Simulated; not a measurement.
# K2ScF6Na, r2SCAN: a self-consistent calculation at fixed positions

Program: an electronic-structure code (development build), plane waves with its own PAW datasets. The cell is strained, with displaced atoms. It was generated, and needn't be a real material.

## Input

Lengths are in Å, energies in eV and positions fractional. Keys for the starting density, mixing and convergence are left out.

```yaml
crystal:
  lattice:
    - [-0.030832, 4.172501, 4.119366]
    - [4.097155, -0.050561, 4.139095]
    - [4.108848, 4.203922, -0.062254]
  atoms:
    - { symbol: K, position: [0.2527, 0.25285, 0.244746] }
    - { symbol: K, position: [0.747595, 0.749284, 0.751944] }
    - { symbol: Sc, position: [0.999484, 0.004005, 0.998951] }
    - { symbol: F, position: [0.769706, 0.236831, 0.236587] }
    - { symbol: F, position: [0.242113, 0.767948, 0.227658] }
    - { symbol: F, position: [0.233408, 0.763744, 0.768244] }
    - { symbol: F, position: [0.760148, 0.237529, 0.767365] }
    - { symbol: F, position: [0.235197, 0.239855, 0.76012] }
    - { symbol: F, position: [0.770438, 0.773312, 0.228246] }
    - { symbol: Na, position: [0.492822, 0.503513, 0.497298] }
kpoints:
  mp_grid: { grid: [4, 4, 4], shift: [0.0, 0.5, 0.5] }
magnetization:
  spin_polarized: false
scf:
  occupations: { method: fermi_dirac }
  lower_state_search: "off"
hamiltonian:
  pseudopotentials: { kind: paw }
  xc: r2scan
basis:
  ecutwfc: 500
```

## Result

- Free energy: -11590.8917 eV per cell, -1159.0892 eV per atom (its zero depends on the PAW datasets)
- Energy extrapolated to zero smearing: -11590.8917 eV per cell
- Valence electrons: 80
- k-points at the start of the run: 32
- Spin: not polarised

Electrons near each atom are the smooth valence density's integral over a sphere (radii in Å: K 1.40, Sc 1.40, F 0.96, Na 1.40). The spheres may overlap, only waves up to 11 Å⁻¹ are summed, and the values aren't ionic charges.

| Atom | Electrons |
|---|---|
| K 1 | 7.81 |
| K 2 | 7.81 |
| Sc 3 | 10.70 |
| F 4 | 6.78 |
| F 5 | 6.77 |
| F 6 | 6.78 |
| F 7 | 6.76 |
| F 8 | 6.78 |
| F 9 | 6.78 |
| Na 10 | 8.60 |

Long-wave Fourier components of the smooth valence density, as its integral over the cell times exp(-iG·r), in electrons:

| h k l | d, Å | Re | Im |
|---|---|---|---|
| 0 0 1 | 4.848 | 5.13 | -0.01 |
| 0 1 0 | 4.829 | 4.14 | -0.12 |
| 1 0 0 | 4.800 | 4.02 | -0.37 |
| 1 1 1 | 4.753 | 4.14 | -0.51 |
| 1 0 1 | 4.213 | 15.3 | 0.23 |
| 1 1 0 | 4.160 | 15.4 | 0.38 |
| 0 1 1 | 4.118 | 15.3 | -0.10 |
| 0 1 -1 | 2.989 | 12.4 | 0.72 |
| 1 -1 0 | 2.952 | 12.1 | 0.92 |
| 1 0 -1 | 2.942 | 12.2 | 0.33 |
| 1 1 2 | 2.938 | 12.1 | 0.99 |
| 2 1 1 | 2.931 | 12.0 | 0.71 |
| 1 2 1 | 2.912 | 12.0 | 0.54 |
| 1 -1 1 | 2.547 | -1.42 | -0.36 |

This state isn't known to be the ground state.
